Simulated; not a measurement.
# Nd4Pb2Zn10, PBE: a self-consistent calculation at fixed positions

Program: an electronic-structure code (development build), plane waves with its own PAW datasets. The cell is strained, with displaced atoms. It was generated, and needn't be a real material.

## Input

Lengths are in Å, energies in eV and positions fractional. Keys for the starting density, mixing and convergence are left out.

```yaml
crystal:
  lattice:
    - [4.578033, -0.013052, 0.002928]
    - [2.313342, -8.53812, 0.029369]
    - [-0.005987, 0.030617, -9.363137]
  atoms:
    - { symbol: Nd, position: [0.813276, 0.412031, 0.763279] }
    - { symbol: Nd, position: [0.140504, 0.602192, 0.239713] }
    - { symbol: Nd, position: [0.997666, 0.993327, 0.998407] }
    - { symbol: Nd, position: [0.044085, 0.997633, 0.521059] }
    - { symbol: Pb, position: [0.476078, 0.108842, 0.750069] }
    - { symbol: Pb, position: [0.56623, 0.876471, 0.289279] }
    - { symbol: Zn, position: [0.223635, 0.63587, 0.891699] }
    - { symbol: Zn, position: [0.788493, 0.368586, 0.37006] }
    - { symbol: Zn, position: [0.805263, 0.41277, 0.12367] }
    - { symbol: Zn, position: [0.179093, 0.61416, 0.611382] }
    - { symbol: Zn, position: [0.335638, 0.333434, 0.986085] }
    - { symbol: Zn, position: [0.673923, 0.701717, 0.503199] }
    - { symbol: Zn, position: [0.663418, 0.694939, 0.033761] }
    - { symbol: Zn, position: [0.384234, 0.304695, 0.551433] }
    - { symbol: Zn, position: [0.641385, 0.774545, 0.754608] }
    - { symbol: Zn, position: [0.40361, 0.185157, 0.231868] }
kpoints:
  mp_grid: { grid: [4, 2, 2], shift: [0.0, 0.0, 0.5] }
magnetization:
  spin_polarized: false
scf:
  occupations: { method: fermi_dirac }
  lower_state_search: "off"
hamiltonian:
  pseudopotentials: { kind: paw }
  xc: pbe
basis:
  ecutwfc: 420
```

## Result

- Free energy: -86324.0911 eV per cell, -5395.2557 eV per atom (its zero depends on the PAW datasets)
- Energy extrapolated to zero smearing: -86322.7534 eV per cell
- Valence electrons: 204
- k-points at the start of the run: 8
- Spin: not polarised

Electrons near each atom are the smooth valence density's integral over a sphere (radii in Å: Nd 1.40, Pb 1.40, Zn 1.40). The spheres may overlap, only waves up to 11 Å⁻¹ are summed, and the values aren't ionic charges.

| Atom | Electrons |
|---|---|
| Nd 1 | 11.52 |
| Nd 2 | 11.54 |
| Nd 3 | 11.43 |
| Nd 4 | 11.46 |
| Pb 5 | 12.26 |
| Pb 6 | 12.29 |
| Zn 7 | 11.25 |
| Zn 8 | 11.18 |
| Zn 9 | 11.40 |
| Zn 10 | 11.26 |
| Zn 11 | 11.22 |
| Zn 12 | 11.39 |
| Zn 13 | 11.33 |
| Zn 14 | 11.26 |
| Zn 15 | 11.21 |
| Zn 16 | 11.07 |

Long-wave Fourier components of the smooth valence density, as its integral over the cell times exp(-iG·r), in electrons:

| h k l | d, Å | Re | Im |
|---|---|---|---|
| 0 0 1 | 9.363 | 1.22 | 2.92 |
| 0 1 0 | 8.531 | -20.7 | 6.07 |
| 0 1 -1 | 6.327 | -0.21 | -0.94 |
| 0 1 1 | 6.286 | -11.9 | 0.32 |
| 0 0 2 | 4.681 | 0.86 | -7.79 |
| 1 1 0 | 4.428 | -21.5 | 2.49 |
| 1 0 0 | 4.415 | -16.4 | 6.08 |
| 0 2 0 | 4.266 | -13.5 | -1.62 |
| 0 1 -2 | 4.115 | 0.53 | -1.32 |
| 0 1 2 | 4.093 | -5.55 | 9.48 |
| 1 1 -1 | 4.007 | 10.5 | -2.40 |
| 1 1 1 | 3.998 | -7.25 | 3.86 |
| 1 0 1 | 3.994 | 9.39 | -4.24 |
| 1 0 -1 | 3.993 | -4.60 | 0.33 |

This state isn't known to be the ground state.
